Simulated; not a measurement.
# Ta6Ge12, PBE: a self-consistent calculation at fixed positions

Program: an electronic-structure code (development build), plane waves with its own PAW datasets. The cell is disordered. It was generated, and needn't be a real material.

## Input

Lengths are in Å, energies in eV and positions fractional. Keys for the starting density, mixing and convergence are left out.

```yaml
crystal:
  lattice:
    - [7.984414, -2.969191, -0.161604]
    - [0.640733, 6.46644, -0.244381]
    - [0.276731, -0.734132, 6.550179]
  atoms:
    - { symbol: Ta, position: [0.641121, 0.084264, 0.316586] }
    - { symbol: Ta, position: [0.424095, 0.480852, 0.805734] }
    - { symbol: Ta, position: [0.402826, 0.633223, 0.27383] }
    - { symbol: Ta, position: [0.977372, 0.544152, 0.368603] }
    - { symbol: Ta, position: [0.0616, 0.459333, 0.796907] }
    - { symbol: Ta, position: [0.178813, 0.87359, 0.101399] }
    - { symbol: Ge, position: [0.995701, 0.032155, 0.852677] }
    - { symbol: Ge, position: [0.481988, 0.082472, 0.957797] }
    - { symbol: Ge, position: [0.645632, 0.482175, 0.479979] }
    - { symbol: Ge, position: [0.647688, 0.436563, 0.103684] }
    - { symbol: Ge, position: [0.669038, 0.792655, 0.999295] }
    - { symbol: Ge, position: [0.149507, 0.291514, 0.122225] }
    - { symbol: Ge, position: [0.271519, 0.045927, 0.705587] }
    - { symbol: Ge, position: [0.757951, 0.172305, 0.803515] }
    - { symbol: Ge, position: [0.838973, 0.673994, 0.734959] }
    - { symbol: Ge, position: [0.608357, 0.828829, 0.62146] }
    - { symbol: Ge, position: [0.935287, 0.969238, 0.422313] }
    - { symbol: Ge, position: [0.230935, 0.288238, 0.47028] }
kpoints:
  mp_grid: { grid: [3, 3, 3], shift: [0.0, 0.0, 0.0] }
magnetization:
  spin_polarized: false
scf:
  occupations: { method: fermi_dirac }
  lower_state_search: "off"
hamiltonian:
  pseudopotentials: { kind: paw }
  xc: pbe
basis:
  ecutwfc: 420
```

## Result

- Free energy: -111121.2698 eV per cell, -6173.4039 eV per atom (its zero depends on the PAW datasets)
- Energy extrapolated to zero smearing: -111121.0645 eV per cell
- Valence electrons: 246
- k-points at the start of the run: 14
- Spin: not polarised

Electrons near each atom are the smooth valence density's integral over a sphere (radii in Å: Ta 1.40, Ge 1.40). The spheres may overlap, only waves up to 11 Å⁻¹ are summed, and the values aren't ionic charges.

| Atom | Electrons |
|---|---|
| Ta 1 | 11.02 |
| Ta 2 | 11.05 |
| Ta 3 | 10.94 |
| Ta 4 | 10.92 |
| Ta 5 | 11.03 |
| Ta 6 | 10.92 |
| Ge 7 | 13.30 |
| Ge 8 | 13.18 |
| Ge 9 | 13.35 |
| Ge 10 | 13.22 |
| Ge 11 | 13.29 |
| Ge 12 | 13.22 |
| Ge 13 | 12.99 |
| Ge 14 | 13.10 |
| Ge 15 | 13.36 |
| Ge 16 | 13.28 |
| Ge 17 | 12.76 |
| Ge 18 | 13.12 |

Long-wave Fourier components of the smooth valence density, as its integral over the cell times exp(-iG·r), in electrons:

| h k l | d, Å | Re | Im |
|---|---|---|---|
| 1 0 0 | 8.239 | -5.06 | 16.0 |
| 0 0 1 | 6.527 | 8.14 | 18.0 |
| 0 1 0 | 6.234 | 4.70 | -8.03 |
| 1 -1 0 | 5.697 | 31.2 | 3.75 |
| 1 0 1 | 5.176 | -17.6 | 0.56 |
| 1 0 -1 | 5.058 | 2.18 | -9.04 |
| 0 1 -1 | 4.842 | 12.8 | -19.7 |
| 1 -1 1 | 4.621 | -8.59 | 5.35 |
| 1 1 0 | 4.467 | -16.0 | -7.92 |
| 0 1 1 | 4.235 | 9.82 | 11.0 |
| 2 0 0 | 4.120 | -5.40 | -33.8 |
| 1 -1 -1 | 4.025 | -14.3 | -8.62 |
| 2 -1 0 | 3.912 | 10.7 | -8.31 |
| 1 1 -1 | 3.837 | 2.38 | 13.0 |

This state isn't known to be the ground state.
